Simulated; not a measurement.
# Sr4Mn2O8, PBE +U: a self-consistent calculation at fixed positions

Program: an electronic-structure code (development build), plane waves with its own PAW datasets. The cell matches entry 1008125 of the Crystallography Open Database, at 1.049 times its volume per atom.

## Input

Lengths are in Å, energies in eV and positions fractional. Keys for the starting density, mixing and convergence are left out.

```yaml
crystal:
  lattice:
    - [-3.84826248, 3.84826248, 12.6981484]
    - [1.92413124, -1.92413124, 6.3490742]
    - [1.92413124, 1.92413124, -6.3490742]
  atoms:
    - { symbol: Sr, position: [0.178, 0.356, 0.0] }
    - { symbol: Sr, position: [0.678, 0.356, 0.0] }
    - { symbol: Sr, position: [0.322, 0.644, 0.0] }
    - { symbol: Sr, position: [0.822, 0.644, 0.0] }
    - { symbol: Mn, position: [0.0, 0.0, 0.0], spin: 4.5 }
    - { symbol: Mn, position: [0.5, 0.0, 0.0], spin: -4.5 }
    - { symbol: O, position: [0.25, 0.0, 0.5] }
    - { symbol: O, position: [0.75, 0.0, 0.5] }
    - { symbol: O, position: [0.0, 0.5, 0.5] }
    - { symbol: O, position: [0.5, 0.5, 0.5] }
    - { symbol: O, position: [0.0785, 0.157, 0.0] }
    - { symbol: O, position: [0.5785, 0.157, 0.0] }
    - { symbol: O, position: [0.4215, 0.843, 0.0] }
    - { symbol: O, position: [0.9215, 0.843, 0.0] }
kpoints:
  mp_grid: { grid: [3, 5, 7], shift: [0.0, 0.5, 0.0] }
magnetization:
  spin_polarized: true
scf:
  occupations: { method: fermi_dirac }
hamiltonian:
  pseudopotentials: { kind: paw }
  xc: pbe
  hubbard:
    projectors: all-electron-ortho-atomic
    sites: [{ species: Mn, l: d, u_eff: 3.37 }]
basis:
  ecutwfc: 420
```

## Result

- Free energy: -26523.9067 eV per cell, -1894.5648 eV per atom (its zero depends on the PAW datasets)
- Energy extrapolated to zero smearing: -26523.8803 eV per cell
- Valence electrons: 118
- k-points at the start of the run: 53
- Spin: collinear
- Total spin moment of the cell: about 0.0 μB

Electrons near each atom are the smooth valence density's integral over a sphere (radii in Å: Sr 1.40, Mn 1.40, O 0.95). The spheres may overlap, only waves up to 11 Å⁻¹ are summed, and the values aren't ionic charges. The spin moments are the program's own, from other spheres that don't overlap.

| Atom | Electrons | Spin moment, μB |
|---|---|---|
| Sr 1 | 8.10 | 0.00 |
| Sr 2 | 8.10 | 0.00 |
| Sr 3 | 8.10 | 0.00 |
| Sr 4 | 8.10 | 0.00 |
| Mn 5 | 15.38 | 2.69 |
| Mn 6 | 15.38 | -2.69 |
| O 7 | 5.72 | 0.00 |
| O 8 | 5.72 | 0.00 |
| O 9 | 5.73 | 0.00 |
| O 10 | 5.73 | 0.00 |
| O 11 | 5.62 | -0.04 |
| O 12 | 5.62 | 0.04 |
| O 13 | 5.62 | 0.04 |
| O 14 | 5.62 | -0.04 |

Long-wave Fourier components of the smooth valence density, as its integral over the cell times exp(-iG·r), in electrons:

| h k l | d, Å | Re | Im |
|---|---|---|---|
| 2 1 -1 | 6.349 | 33.1 | 0.00 |
| 0 1 0 | 3.683 | 19.5 | 0.00 |
| 0 1 -1 | 3.683 | 19.5 | 0.00 |
| 2 0 0 | 3.683 | 19.5 | 0.00 |
| 2 0 -1 | 3.683 | 19.5 | 0.00 |
| 4 2 -2 | 3.175 | 8.67 | 0.00 |
| 2 2 -2 | 2.847 | 18.3 | 0.00 |
| 2 2 -1 | 2.847 | 18.2 | 0.00 |
| 4 1 -2 | 2.847 | 18.2 | 0.00 |
| 4 1 -1 | 2.847 | 18.3 | 0.00 |
| 0 0 1 | 2.721 | 35.6 | 0.00 |
| 2 -1 0 | 2.721 | 35.6 | 0.00 |
| 0 2 -1 | 2.501 | -7.39 | 0.00 |
| 2 1 0 | 2.501 | -7.39 | 0.00 |

This state isn't known to be the ground state.
